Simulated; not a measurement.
# Ho4N8, a composed functional: a self-consistent calculation at fixed positions

Program: an electronic-structure code (development build), plane waves with its own PAW datasets. The cell is a known structure type with other elements put in, at an estimated volume. It was generated, and needn't be a real material.

## Input

Lengths are in Å, energies in eV and positions fractional. Keys for the starting density, mixing and convergence are left out.

```yaml
crystal:
  lattice:
    - [6.044471, 0.0, 0.0]
    - [0.0, 3.677642, 0.0]
    - [0.0, 0.0, 6.971632]
  atoms:
    - { symbol: Ho, position: [0.26, 0.25, 0.3873] }
    - { symbol: Ho, position: [0.24, 0.75, 0.8873] }
    - { symbol: Ho, position: [0.76, 0.25, 0.1127] }
    - { symbol: Ho, position: [0.74, 0.75, 0.6127] }
    - { symbol: "N", position: [0.0284, 0.25, 0.6785] }
    - { symbol: "N", position: [0.4716, 0.75, 0.1785] }
    - { symbol: "N", position: [0.5284, 0.25, 0.8215] }
    - { symbol: "N", position: [0.9716, 0.75, 0.3215] }
    - { symbol: "N", position: [0.1444, 0.25, 0.0721] }
    - { symbol: "N", position: [0.3556, 0.75, 0.5721] }
    - { symbol: "N", position: [0.6444, 0.25, 0.4279] }
    - { symbol: "N", position: [0.8556, 0.75, 0.9279] }
kpoints:
  mp_grid: { grid: [3, 5, 3], shift: [0.5, 0.0, 0.5] }
magnetization:
  spin_polarized: false
scf:
  occupations: { method: cold, width: 0.0713 }
  lower_state_search: "off"
hamiltonian:
  pseudopotentials: { kind: paw }
  xc: { exchange: { rpbe: 0.89, pbe: 0.11 }, correlation: lyp }
basis:
  ecutwfc: 420
```

## Result

- Free energy: -48353.5453 eV per cell, -4029.4621 eV per atom (its zero depends on the PAW datasets)
- Energy extrapolated to zero smearing: -48353.5542 eV per cell
- Valence electrons: 124
- k-points at the start of the run: 12
- Spin: not polarised

Electrons near each atom are the smooth valence density's integral over a sphere (radii in Å: Ho 1.40, N 1.02). The spheres may overlap, only waves up to 11 Å⁻¹ are summed, and the values aren't ionic charges.

| Atom | Electrons |
|---|---|
| Ho 1 | 19.07 |
| Ho 2 | 19.07 |
| Ho 3 | 19.07 |
| Ho 4 | 19.07 |
| N 5 | 4.47 |
| N 6 | 4.47 |
| N 7 | 4.47 |
| N 8 | 4.47 |
| N 9 | 4.63 |
| N 10 | 4.63 |
| N 11 | 4.63 |
| N 12 | 4.63 |

Long-wave Fourier components of the smooth valence density, as its integral over the cell times exp(-iG·r), in electrons:

| h k l | d, Å | Re | Im |
|---|---|---|---|
| 1 0 1 | 4.567 | 5.42 | 0.00 |
| 1 0 -1 | 4.567 | 5.42 | 0.00 |
| 0 0 2 | 3.486 | 9.12 | 0.00 |
| 0 1 1 | 3.253 | -30.5 | 0.00 |
| 0 1 -1 | 3.253 | 30.5 | 0.00 |
| 2 0 0 | 3.022 | -44.7 | 0.00 |
| 1 0 2 | 3.020 | 43.3 | 0.00 |
| 1 0 -2 | 3.020 | -43.3 | 0.00 |
| 1 1 1 | 2.864 | 31.4 | 0.00 |
| 1 1 -1 | 2.864 | 31.4 | 0.00 |
| 1 -1 1 | 2.864 | -31.4 | 0.00 |
| 1 -1 -1 | 2.864 | -31.4 | 0.00 |
| 2 0 1 | 2.773 | 2.71 | 0.00 |
| 2 0 -1 | 2.773 | -2.71 | 0.00 |

This state isn't known to be the ground state.
